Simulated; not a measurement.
# Yb4Sb4Cu4, PBE: a self-consistent calculation at fixed positions

Program: an electronic-structure code (development build), plane waves with its own PAW datasets. The cell is a known structure type with other elements put in, then strained and with its atoms displaced. It was generated, and needn't be a real material.

## Input

Lengths are in Å, energies in eV and positions fractional. Keys for the starting density, mixing and convergence are left out.

```yaml
crystal:
  lattice:
    - [7.441553, 0.096347, -0.001274]
    - [0.057675, 4.491007, -0.020739]
    - [-0.001391, -0.037835, 8.063044]
  atoms:
    - { symbol: Yb, position: [0.049929, 0.260809, 0.702919] }
    - { symbol: Yb, position: [0.474715, 0.7681, 0.182053] }
    - { symbol: Yb, position: [0.504289, 0.194457, 0.805101] }
    - { symbol: Yb, position: [0.992604, 0.716457, 0.318017] }
    - { symbol: Sb, position: [0.254681, 0.227527, 0.369943] }
    - { symbol: Sb, position: [0.232704, 0.726966, 0.896294] }
    - { symbol: Sb, position: [0.758587, 0.234198, 0.102357] }
    - { symbol: Sb, position: [0.719259, 0.759757, 0.591015] }
    - { symbol: Cu, position: [0.127344, 0.191538, 0.071296] }
    - { symbol: Cu, position: [0.33975, 0.772295, 0.568762] }
    - { symbol: Cu, position: [0.655175, 0.256928, 0.403563] }
    - { symbol: Cu, position: [0.871072, 0.731387, 0.902038] }
kpoints:
  mp_grid: { grid: [3, 4, 3], shift: [0.0, 0.0, 0.0] }
magnetization:
  spin_polarized: false
scf:
  occupations: { method: fermi_dirac, width: 0.0334 }
  lower_state_search: "off"
hamiltonian:
  pseudopotentials: { kind: paw }
  xc: pbe
basis:
  ecutwfc: 420
```

## Result

- Free energy: -107624.9897 eV per cell, -8968.7491 eV per atom (its zero depends on the PAW datasets)
- Energy extrapolated to zero smearing: -107624.9794 eV per cell
- Valence electrons: 232
- k-points at the start of the run: 19
- Spin: not polarised

Electrons near each atom are the smooth valence density's integral over a sphere (radii in Å: Yb 1.40, Sb 1.40, Cu 1.40). The spheres may overlap, only waves up to 11 Å⁻¹ are summed, and the values aren't ionic charges.

| Atom | Electrons |
|---|---|
| Yb 1 | 22.08 |
| Yb 2 | 22.12 |
| Yb 3 | 22.07 |
| Yb 4 | 22.08 |
| Sb 5 | 13.32 |
| Sb 6 | 13.35 |
| Sb 7 | 13.25 |
| Sb 8 | 13.22 |
| Cu 9 | 18.51 |
| Cu 10 | 18.40 |
| Cu 11 | 18.42 |
| Cu 12 | 18.38 |

Long-wave Fourier components of the smooth valence density, as its integral over the cell times exp(-iG·r), in electrons:

| h k l | d, Å | Re | Im |
|---|---|---|---|
| 0 0 1 | 8.063 | 1.80 | -0.90 |
| 1 0 0 | 7.440 | 3.63 | -9.11 |
| 1 0 -1 | 5.468 | 6.42 | -2.67 |
| 1 0 1 | 5.467 | 15.4 | 1.07 |
| 0 1 0 | 4.490 | 11.0 | 1.58 |
| 0 0 2 | 4.031 | -13.7 | 8.10 |
| 0 1 -1 | 3.938 | -4.75 | -5.90 |
| 0 1 1 | 3.907 | 15.3 | -2.14 |
| 1 1 0 | 3.889 | -10.7 | -6.58 |
| 1 -1 0 | 3.801 | -13.2 | -5.82 |
| 2 0 0 | 3.720 | 14.3 | -9.23 |
| 1 0 -2 | 3.545 | 10.2 | -4.51 |
| 1 0 2 | 3.544 | -8.08 | 11.1 |
| 1 1 -1 | 3.514 | 0.23 | 11.1 |

This state isn't known to be the ground state.
